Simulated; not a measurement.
# Y2Tl8La2, a composed functional: a self-consistent calculation at fixed positions

Program: an electronic-structure code (development build), plane waves with its own PAW datasets. The cell is a known structure type with other elements put in, at an estimated volume. It was generated, and needn't be a real material.

## Input

Lengths are in Å, energies in eV and positions fractional. Keys for the starting density, mixing and convergence are left out.

```yaml
crystal:
  lattice:
    - [-1.516065, 0.0, 7.746804]
    - [6.795341, 0.0, 0.0]
    - [2.639638, 6.797996, 3.873402]
  atoms:
    - { symbol: "Y", position: [0.36411, 0.61411, 0.27178] }
    - { symbol: "Y", position: [0.63589, 0.38589, 0.72822] }
    - { symbol: Tl, position: [0.36766, 0.63307, 0.87344] }
    - { symbol: Tl, position: [0.7589, 0.99349, 0.87344] }
    - { symbol: Tl, position: [0.63234, 0.36693, 0.12656] }
    - { symbol: Tl, position: [0.2411, 0.00651, 0.12656] }
    - { symbol: Tl, position: [0.94483, 0.35436, 0.35398] }
    - { symbol: Tl, position: [0.70119, 0.79166, 0.35398] }
    - { symbol: Tl, position: [0.05517, 0.64564, 0.64602] }
    - { symbol: Tl, position: [0.29881, 0.20834, 0.64602] }
    - { symbol: La, position: [0.00076, 0.75076, 0.99848] }
    - { symbol: La, position: [0.99924, 0.24924, 0.00152] }
kpoints:
  mp_grid: { grid: [3, 3, 3], shift: [0.5, 0.5, 0.5] }
magnetization:
  spin_polarized: false
scf:
  occupations: { method: fermi_dirac }
  lower_state_search: "off"
hamiltonian:
  pseudopotentials: { kind: paw }
  xc: { exchange: r2scan, correlation: pbe }
basis:
  ecutwfc: 500
```

## Result

- Free energy: -111898.7929 eV per cell, -9324.8994 eV per atom (its zero depends on the PAW datasets)
- Energy extrapolated to zero smearing: -111898.6452 eV per cell
- Valence electrons: 148
- k-points at the start of the run: 10
- Spin: not polarised

Electrons near each atom are the smooth valence density's integral over a sphere (radii in Å: Y 1.40, Tl 1.40, La 1.40). The spheres may overlap, only waves up to 11 Å⁻¹ are summed, and the values aren't ionic charges.

| Atom | Electrons |
|---|---|
| Y 1 | 8.84 |
| Y 2 | 8.84 |
| Tl 3 | 11.39 |
| Tl 4 | 11.39 |
| Tl 5 | 11.39 |
| Tl 6 | 11.39 |
| Tl 7 | 11.36 |
| Tl 8 | 11.36 |
| Tl 9 | 11.36 |
| Tl 10 | 11.36 |
| La 11 | 8.47 |
| La 12 | 8.47 |

Long-wave Fourier components of the smooth valence density, as its integral over the cell times exp(-iG·r), in electrons:

| h k l | d, Å | Re | Im |
|---|---|---|---|
| 0 0 1 | 6.798 | 19.2 | 0.00 |
| 1 0 0 | 6.731 | 5.93 | 0.00 |
| 1 0 1 | 6.731 | 5.93 | 0.00 |
| 0 1 0 | 5.987 | -13.5 | 0.00 |
| 0 1 1 | 5.987 | 13.5 | 0.00 |
| 1 -1 1 | 4.329 | 3.77 | 0.00 |
| 1 -1 -1 | 4.329 | -3.77 | 0.00 |
| 1 0 2 | 3.912 | -6.22 | 0.00 |
| 1 0 -1 | 3.912 | -6.22 | 0.00 |
| 2 0 1 | 3.873 | -0.84 | 0.00 |
| 1 1 0 | 3.829 | 8.26 | 0.00 |
| 1 1 2 | 3.829 | -8.26 | 0.00 |
| 0 1 2 | 3.748 | -7.69 | 0.00 |
| 0 1 -1 | 3.748 | 7.69 | 0.00 |

This state isn't known to be the ground state.
